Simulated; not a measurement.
# Cu3O8Si2, PBE: a self-consistent calculation at fixed positions

Program: an electronic-structure code (development build), plane waves with its own PAW datasets. The cell is a known structure type with other elements put in, then strained and with its atoms displaced. It was generated, and needn't be a real material.

## Input

Lengths are in Å, energies in eV and positions fractional. Keys for the starting density, mixing and convergence are left out.

```yaml
crystal:
  lattice:
    - [0.04821, 5.419743, 0.013417]
    - [4.997002, -2.665023, 0.007887]
    - [1.518169, 0.002934, -4.370043]
  atoms:
    - { symbol: Cu, position: [0.251998, 0.999425, 0.029021] }
    - { symbol: Cu, position: [0.733335, 0.997429, 0.963539] }
    - { symbol: O, position: [0.061584, 0.159905, 0.095802] }
    - { symbol: O, position: [0.939936, 0.829088, 0.9164] }
    - { symbol: Cu, position: [0.998568, 0.021244, 0.494997] }
    - { symbol: O, position: [0.334404, 0.18327, 0.627858] }
    - { symbol: O, position: [0.134408, 0.814581, 0.438145] }
    - { symbol: O, position: [0.653254, 0.824072, 0.385845] }
    - { symbol: O, position: [0.874343, 0.17662, 0.597716] }
    - { symbol: Si, position: [0.757391, 0.470388, 0.342145] }
    - { symbol: Si, position: [0.283145, 0.577865, 0.653077] }
    - { symbol: O, position: [0.61615, 0.232782, 0.077125] }
    - { symbol: O, position: [0.405978, 0.814838, 0.950797] }
kpoints:
  mp_grid: { grid: [4, 4, 4], shift: [0.0, 0.5, 0.0] }
magnetization:
  spin_polarized: false
scf:
  occupations: { method: fermi_dirac }
  lower_state_search: "off"
hamiltonian:
  pseudopotentials: { kind: paw }
  xc: pbe
basis:
  ecutwfc: 420
```

## Result

- Free energy: -25664.2256 eV per cell, -1974.1712 eV per atom (its zero depends on the PAW datasets)
- Energy extrapolated to zero smearing: -25664.1200 eV per cell
- Valence electrons: 113
- k-points at the start of the run: 32
- Spin: not polarised

Electrons near each atom are the smooth valence density's integral over a sphere (radii in Å: Cu 1.40, O 0.95, Si 1.40). The spheres may overlap, only waves up to 11 Å⁻¹ are summed, and the values aren't ionic charges.

| Atom | Electrons |
|---|---|
| Cu 1 | 22.00 |
| Cu 2 | 22.14 |
| O 3 | 5.87 |
| O 4 | 5.87 |
| Cu 5 | 22.63 |
| O 6 | 5.69 |
| O 7 | 5.83 |
| O 8 | 5.72 |
| O 9 | 6.14 |
| Si 10 | 3.15 |
| Si 11 | 3.28 |
| O 12 | 5.68 |
| O 13 | 5.94 |

Long-wave Fourier components of the smooth valence density, as its integral over the cell times exp(-iG·r), in electrons:

| h k l | d, Å | Re | Im |
|---|---|---|---|
| 0 1 0 | 4.747 | 63.0 | -1.53 |
| 1 0 0 | 4.744 | 17.3 | 0.26 |
| 1 -1 0 | 4.670 | 15.2 | 1.79 |
| 0 0 1 | 4.374 | 15.3 | 0.38 |
| 0 1 1 | 3.914 | 18.1 | 2.56 |
| 1 0 1 | 3.504 | -19.6 | 0.37 |
| 1 -1 -1 | 3.491 | -11.3 | -2.98 |
| 1 0 -1 | 2.989 | -15.2 | 0.40 |
| 1 -1 1 | 2.959 | -21.5 | -3.36 |
| 0 1 -1 | 2.795 | 12.6 | 0.90 |
| 1 1 0 | 2.755 | 16.5 | -2.71 |
| 1 -2 0 | 2.711 | 14.5 | 6.05 |
| 2 -1 0 | 2.709 | -11.9 | -0.77 |
| 1 1 1 | 2.698 | -20.0 | -0.29 |

This state isn't known to be the ground state.
